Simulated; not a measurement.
# V6Al2C4, PBE: a self-consistent calculation at fixed positions

Program: an electronic-structure code (development build), plane waves with its own PAW datasets. The cell is a known structure type with other elements put in, then strained and with its atoms displaced. It was generated, and needn't be a real material.

## Input

Lengths are in Å, energies in eV and positions fractional. Keys for the starting density, mixing and convergence are left out.

```yaml
crystal:
  lattice:
    - [1.493868, 2.570121, -0.014582]
    - [-1.511219, 2.580138, -0.01183]
    - [-0.017038, -0.094433, 18.610208]
  atoms:
    - { symbol: V, position: [0.317791, 0.349943, 0.130665] }
    - { symbol: V, position: [0.685039, 0.678972, 0.635541] }
    - { symbol: V, position: [0.3203, 0.314539, 0.36706] }
    - { symbol: V, position: [0.69399, 0.643926, 0.863769] }
    - { symbol: V, position: [0.003511, 0.997169, 0.49374] }
    - { symbol: V, position: [0.004273, 0.994399, 0.99436] }
    - { symbol: Al, position: [0.014219, 0.988491, 0.745893] }
    - { symbol: Al, position: [0.03197, 0.981957, 0.251645] }
    - { symbol: C, position: [0.65954, 0.654289, 0.070521] }
    - { symbol: C, position: [0.363403, 0.285527, 0.571241] }
    - { symbol: C, position: [0.638081, 0.666034, 0.429777] }
    - { symbol: C, position: [0.380642, 0.311764, 0.930405] }
kpoints:
  mp_grid: { grid: [7, 7, 1], shift: [0.5, 0.5, 0.0] }
magnetization:
  spin_polarized: false
scf:
  occupations: { method: fermi_dirac }
  lower_state_search: "off"
hamiltonian:
  pseudopotentials: { kind: paw }
  xc: pbe
basis:
  ecutwfc: 420
```

## Result

- Free energy: -19558.0987 eV per cell, -1629.8416 eV per atom (its zero depends on the PAW datasets)
- Energy extrapolated to zero smearing: -19557.9896 eV per cell
- Valence electrons: 100
- k-points at the start of the run: 25
- Spin: not polarised

Electrons near each atom are the smooth valence density's integral over a sphere (radii in Å: V 1.40, Al 1.40, C 1.06). The spheres may overlap, only waves up to 11 Å⁻¹ are summed, and the values aren't ionic charges.

| Atom | Electrons |
|---|---|
| V 1 | 12.54 |
| V 2 | 12.52 |
| V 3 | 12.55 |
| V 4 | 12.41 |
| V 5 | 12.67 |
| V 6 | 12.69 |
| Al 7 | 2.22 |
| Al 8 | 2.14 |
| C 9 | 3.88 |
| C 10 | 3.82 |
| C 11 | 3.99 |
| C 12 | 3.94 |

Long-wave Fourier components of the smooth valence density, as its integral over the cell times exp(-iG·r), in electrons:

| h k l | d, Å | Re | Im |
|---|---|---|---|
| 0 0 1 | 18.610 | 0.00 | 0.39 |
| 0 0 2 | 9.305 | 23.5 | 1.66 |
| 0 0 3 | 6.203 | 0.56 | -1.58 |
| 0 0 4 | 4.652 | -19.9 | 2.51 |
| 0 0 5 | 3.722 | -0.46 | -1.39 |
| 0 0 6 | 3.102 | 17.9 | 4.22 |
| 0 0 7 | 2.659 | -0.15 | 2.31 |
| 0 1 0 | 2.603 | -3.09 | -0.28 |
| 1 0 0 | 2.588 | -1.59 | 0.22 |
| 0 1 -1 | 2.579 | 13.4 | 0.12 |
| 0 1 1 | 2.577 | -18.0 | -0.10 |
| 1 1 0 | 2.575 | -5.34 | -0.15 |
| 1 0 -1 | 2.566 | 17.8 | -0.05 |
| 1 0 1 | 2.561 | -17.1 | 0.45 |

This state isn't known to be the ground state.
